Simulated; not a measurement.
# Cl2Se4Nb2, r2SCAN: a self-consistent calculation at fixed positions

Program: an electronic-structure code (development build), plane waves with its own PAW datasets. The cell is a known structure type with other elements put in, at an estimated volume. It was generated, and needn't be a real material.

## Input

Lengths are in Å, energies in eV and positions fractional. Keys for the starting density, mixing and convergence are left out.

```yaml
crystal:
  lattice:
    - [3.37837, 0.0, 0.0]
    - [-1.689185, 2.925756, 0.0]
    - [0.0, 0.0, 16.542364]
  atoms:
    - { symbol: Cl, position: [0.0, 0.0, 0.0] }
    - { symbol: Cl, position: [0.0, 0.0, 0.5] }
    - { symbol: Se, position: [0.3333, 0.6667, 0.152] }
    - { symbol: Se, position: [0.6666, 0.3333, 0.652] }
    - { symbol: Se, position: [0.3333, 0.6667, 0.348] }
    - { symbol: Se, position: [0.6667, 0.3334, 0.848] }
    - { symbol: Nb, position: [0.0, 0.0, 0.25] }
    - { symbol: Nb, position: [0.0, 0.0, 0.75] }
kpoints:
  mp_grid: { grid: [6, 6, 1], shift: [0.0, 0.0, 0.0] }
magnetization:
  spin_polarized: false
scf:
  occupations: { method: fermi_dirac }
  lower_state_search: "off"
hamiltonian:
  pseudopotentials: { kind: paw }
  xc: r2scan
basis:
  ecutwfc: 500
```

## Result

- Free energy: -33211.1849 eV per cell, -4151.3981 eV per atom (its zero depends on the PAW datasets)
- Energy extrapolated to zero smearing: -33211.0303 eV per cell
- Valence electrons: 104
- k-points at the start of the run: 13
- Spin: not polarised

Electrons near each atom are the smooth valence density's integral over a sphere (radii in Å: Cl 1.28, Se 1.40, Nb 1.40). The spheres may overlap, only waves up to 11 Å⁻¹ are summed, and the values aren't ionic charges.

| Atom | Electrons |
|---|---|
| Cl 1 | 6.03 |
| Cl 2 | 6.03 |
| Se 3 | 15.18 |
| Se 4 | 15.18 |
| Se 5 | 15.18 |
| Se 6 | 15.18 |
| Nb 7 | 11.60 |
| Nb 8 | 11.60 |

Long-wave Fourier components of the smooth valence density, as its integral over the cell times exp(-iG·r), in electrons:

| h k l | d, Å | Re | Im |
|---|---|---|---|
| 0 0 2 | 8.271 | -30.5 | 0.00 |
| 0 0 4 | 4.136 | -12.0 | 0.00 |
| 0 1 0 | 2.926 | -1.53 | 0.00 |
| 1 0 0 | 2.926 | -1.53 | 0.00 |
| 1 -1 0 | 2.926 | -1.54 | -0.01 |
| 0 1 1 | 2.881 | 30.0 | 0.00 |
| 0 1 -1 | 2.881 | -30.0 | 0.01 |
| 1 0 1 | 2.881 | -30.0 | 0.00 |
| 1 0 -1 | 2.881 | 30.0 | 0.01 |
| 1 -1 1 | 2.881 | 30.0 | 0.01 |
| 1 -1 -1 | 2.881 | -30.0 | -0.01 |
| 0 1 2 | 2.758 | 0.72 | -0.01 |
| 0 1 -2 | 2.758 | 0.73 | 0.00 |
| 1 0 2 | 2.758 | 0.72 | 0.01 |

This state isn't known to be the ground state.
